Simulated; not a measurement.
# Na4Sb4O12, r2SCAN: a self-consistent calculation at fixed positions

Program: an electronic-structure code (development build), plane waves with its own PAW datasets. The cell is a slab in vacuum. It was generated, and needn't be a real material.

## Input

Lengths are in Å, energies in eV and positions fractional. Keys for the starting density, mixing and convergence are left out.

```yaml
crystal:
  lattice:
    - [5.49409, 0.0, 0.0]
    - [-2.77268, 5.71303, 0.0]
    - [0.0, 0.0, 17.321558]
  atoms:
    - { symbol: Na, position: [0.776118, 0.835455, 0.09444] }
    - { symbol: Na, position: [0.161927, 0.606014, 0.35548] }
    - { symbol: Na, position: [0.41258, 0.073046, 0.022057] }
    - { symbol: Na, position: [0.781646, 0.831517, 0.281678] }
    - { symbol: Sb, position: [0.052274, 0.389681, 0.14963] }
    - { symbol: Sb, position: [0.43752, 0.164391, 0.40728] }
    - { symbol: Sb, position: [0.510313, 0.286707, 0.229455] }
    - { symbol: Sb, position: [0.882804, 0.058147, 0.49057] }
    - { symbol: O, position: [0.245934, 0.165897, 0.136999] }
    - { symbol: O, position: [0.631176, 0.942628, 0.398192] }
    - { symbol: O, position: [0.889266, 0.254165, 0.04215] }
    - { symbol: O, position: [0.259195, 0.033031, 0.304397] }
    - { symbol: O, position: [0.74133, 0.122218, 0.198837] }
    - { symbol: O, position: [0.122938, 0.890756, 0.459511] }
    - { symbol: O, position: [0.305901, 0.493596, 0.234751] }
    - { symbol: O, position: [0.688483, 0.268067, 0.493847] }
    - { symbol: O, position: [0.297634, 0.643819, 0.074791] }
    - { symbol: O, position: [0.671162, 0.409593, 0.332856] }
    - { symbol: O, position: [0.825841, 0.563128, 0.177018] }
    - { symbol: O, position: [0.202573, 0.326473, 0.436566] }
kpoints:
  mp_grid: { grid: [4, 3, 1], shift: [0.0, 0.5, 0.0] }
magnetization:
  spin_polarized: false
scf:
  occupations: { method: methfessel_paxton, width: 0.1267 }
  lower_state_search: "off"
hamiltonian:
  pseudopotentials: { kind: paw }
  xc: r2scan
basis:
  ecutwfc: 500
```

## Result

- Free energy: -38770.6122 eV per cell, -1938.5306 eV per atom (its zero depends on the PAW datasets)
- Energy extrapolated to zero smearing: -38770.6000 eV per cell
- Valence electrons: 168
- k-points at the start of the run: 7
- Spin: not polarised

Electrons near each atom are the smooth valence density's integral over a sphere (radii in Å: Na 1.40, Sb 1.40, O 0.95). The spheres may overlap, only waves up to 11 Å⁻¹ are summed, and the values aren't ionic charges.

| Atom | Electrons |
|---|---|
| Na 1 | 8.25 |
| Na 2 | 8.26 |
| Na 3 | 8.19 |
| Na 4 | 8.28 |
| Sb 5 | 13.64 |
| Sb 6 | 13.70 |
| Sb 7 | 13.55 |
| Sb 8 | 13.25 |
| O 9 | 5.68 |
| O 10 | 5.69 |
| O 11 | 5.50 |
| O 12 | 5.73 |
| O 13 | 5.74 |
| O 14 | 5.64 |
| O 15 | 5.77 |
| O 16 | 5.71 |
| O 17 | 5.50 |
| O 18 | 5.77 |
| O 19 | 5.72 |
| O 20 | 5.69 |

Long-wave Fourier components of the smooth valence density, as its integral over the cell times exp(-iG·r), in electrons:

| h k l | d, Å | Re | Im |
|---|---|---|---|
| 0 0 1 | 17.322 | -14.4 | -101 |
| 0 0 2 | 8.661 | 5.98 | -2.07 |
| 0 0 3 | 5.774 | -20.0 | -29.7 |
| 0 1 0 | 5.713 | 13.8 | -36.8 |
| 0 1 1 | 5.426 | -35.5 | 12.2 |
| 0 1 -1 | 5.426 | 2.00 | 1.12 |
| 1 -1 0 | 4.960 | -3.76 | -1.92 |
| 1 0 0 | 4.943 | -2.40 | 2.31 |
| 0 1 2 | 4.769 | 24.4 | 7.44 |
| 0 1 -2 | 4.769 | 31.1 | -18.5 |
| 1 -1 1 | 4.768 | -10.2 | 6.56 |
| 1 -1 -1 | 4.768 | 1.41 | 9.05 |
| 1 0 1 | 4.753 | 0.89 | 3.02 |
| 1 0 -1 | 4.753 | 2.66 | -9.10 |

This state isn't known to be the ground state.
